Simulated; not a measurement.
# Sr2S2B2P2, a composed functional: a self-consistent calculation at fixed positions

Program: an electronic-structure code (development build), plane waves with its own PAW datasets. The cell is a known structure type with other elements put in, at an estimated volume. It was generated, and needn't be a real material.

## Input

Lengths are in Å, energies in eV and positions fractional. Keys for the starting density, mixing and convergence are left out.

```yaml
crystal:
  lattice:
    - [3.981514, 0.0, 0.0]
    - [0.0, 3.981514, 0.0]
    - [0.0, 0.0, 8.714846]
  atoms:
    - { symbol: Sr, position: [0.25, 0.25, 0.1677] }
    - { symbol: Sr, position: [0.75, 0.75, 0.8323] }
    - { symbol: S, position: [0.25, 0.25, 0.6648] }
    - { symbol: S, position: [0.75, 0.75, 0.3352] }
    - { symbol: B, position: [0.25, 0.75, 0.0] }
    - { symbol: B, position: [0.75, 0.25, 0.0] }
    - { symbol: P, position: [0.25, 0.75, 0.5] }
    - { symbol: P, position: [0.75, 0.25, 0.5] }
kpoints:
  mp_grid: { grid: [5, 5, 2], shift: [0.0, 0.0, 0.5] }
magnetization:
  spin_polarized: false
scf:
  occupations: { method: fermi_dirac }
  lower_state_search: "off"
hamiltonian:
  pseudopotentials: { kind: paw }
  xc: { exchange: slater, correlation: pbe }
basis:
  ecutwfc: 420
```

## Result

- Free energy: -10215.3662 eV per cell, -1276.9208 eV per atom (its zero depends on the PAW datasets)
- Energy extrapolated to zero smearing: -10215.2472 eV per cell
- Valence electrons: 48
- k-points at the start of the run: 6
- Spin: not polarised

Electrons near each atom are the smooth valence density's integral over a sphere (radii in Å: Sr 1.40, S 1.32, B 1.15, P 1.39). The spheres may overlap, only waves up to 11 Å⁻¹ are summed, and the values aren't ionic charges.

| Atom | Electrons |
|---|---|
| Sr 1 | 8.37 |
| Sr 2 | 8.37 |
| S 3 | 5.26 |
| S 4 | 5.26 |
| B 5 | 2.34 |
| B 6 | 2.34 |
| P 7 | 4.40 |
| P 8 | 4.40 |

Long-wave Fourier components of the smooth valence density, as its integral over the cell times exp(-iG·r), in electrons:

| h k l | d, Å | Re | Im |
|---|---|---|---|
| 0 0 1 | 8.715 | 0.07 | 0.00 |
| 0 0 2 | 4.357 | -0.55 | 0.00 |
| 0 1 1 | 3.622 | -4.19 | 0.00 |
| 0 1 -1 | 3.622 | 4.19 | 0.00 |
| 1 0 1 | 3.622 | -4.19 | 0.00 |
| 1 0 -1 | 3.622 | 4.19 | 0.00 |
| 0 1 2 | 2.939 | -11.9 | 0.00 |
| 0 1 -2 | 2.939 | 11.9 | 0.00 |
| 1 0 2 | 2.939 | -11.9 | 0.00 |
| 1 0 -2 | 2.939 | 11.9 | 0.00 |
| 0 0 3 | 2.905 | -4.86 | 0.00 |
| 1 1 0 | 2.815 | -8.00 | 0.00 |
| 1 -1 0 | 2.815 | 8.00 | 0.00 |
| 1 1 1 | 2.679 | -2.36 | 0.00 |

This state isn't known to be the ground state.
